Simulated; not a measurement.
# BBr3, a composed functional: a self-consistent calculation at fixed positions

Program: an electronic-structure code (development build), plane waves with its own PAW datasets. The system is an isolated atom, molecule or cluster in a periodic box.

## Input

Lengths are in Å, energies in eV and positions fractional. Keys for the starting density, mixing and convergence are left out.

```yaml
crystal:
  lattice:
    - [12.196109, 0.0, 0.0]
    - [0.0, 9.966835, 0.0]
    - [0.0, 0.0, 12.126117]
  atoms:
    - { symbol: B, position: [0.481198062, 0.492870835, 0.521164031] }
    - { symbol: Br, position: [0.361749701, 0.47321797, 0.636162273] }
    - { symbol: Br, position: [0.638250299, 0.44266196, 0.564043452] }
    - { symbol: Br, position: [0.446251261, 0.55733804, 0.363837727] }
kpoints:
  mp_grid: { grid: [1, 1, 1], shift: [0, 0, 0] }
magnetization:
  spin_polarized: false
scf:
  occupations: { method: fixed }
hamiltonian:
  pseudopotentials: { kind: paw }
  xc:
    exchange: pbe
    correlation: pbe
    exx: { coeff: 0.206, omega: 0.134 }
basis:
  ecutwfc: 420
```

## Result

- Free energy: -8511.6440 eV per cell, -2127.9110 eV per atom (its zero depends on the PAW datasets)
- Valence electrons: 24
- k-points at the start of the run: 1
- Spin: not polarised

Electrons near each atom are the smooth valence density's integral over a sphere (radii in Å: B 1.15, Br 1.40). The spheres may overlap, only waves up to 11 Å⁻¹ are summed, and the values aren't ionic charges.

| Atom | Electrons |
|---|---|
| B 1 | 2.56 |
| Br 2 | 6.09 |
| Br 3 | 6.07 |
| Br 4 | 6.06 |

Long-wave Fourier components of the smooth valence density, as its integral over the cell times exp(-iG·r), in electrons:

| h k l | d, Å | Re | Im |
|---|---|---|---|
| 1 0 0 | 12.196 | -17.6 | -2.50 |
| 0 0 1 | 12.126 | -17.6 | 2.94 |
| 0 1 0 | 9.967 | -21.1 | -1.20 |
| 1 0 1 | 8.599 | 13.0 | -0.12 |
| 1 0 -1 | 8.599 | 12.6 | 0.99 |
| 1 1 0 | 7.718 | 17.0 | 2.57 |
| 1 -1 0 | 7.718 | 13.9 | 2.23 |
| 0 1 1 | 7.700 | 18.7 | -1.45 |
| 0 1 -1 | 7.700 | 12.2 | 4.09 |
| 1 1 1 | 6.511 | -15.5 | -0.81 |
| 1 1 -1 | 6.511 | -9.87 | -1.18 |
| 1 -1 1 | 6.511 | -7.82 | 1.01 |
| 1 -1 -1 | 6.511 | -12.0 | -1.15 |
| 2 0 0 | 6.098 | 4.75 | 3.96 |

This state isn't known to be the ground state.
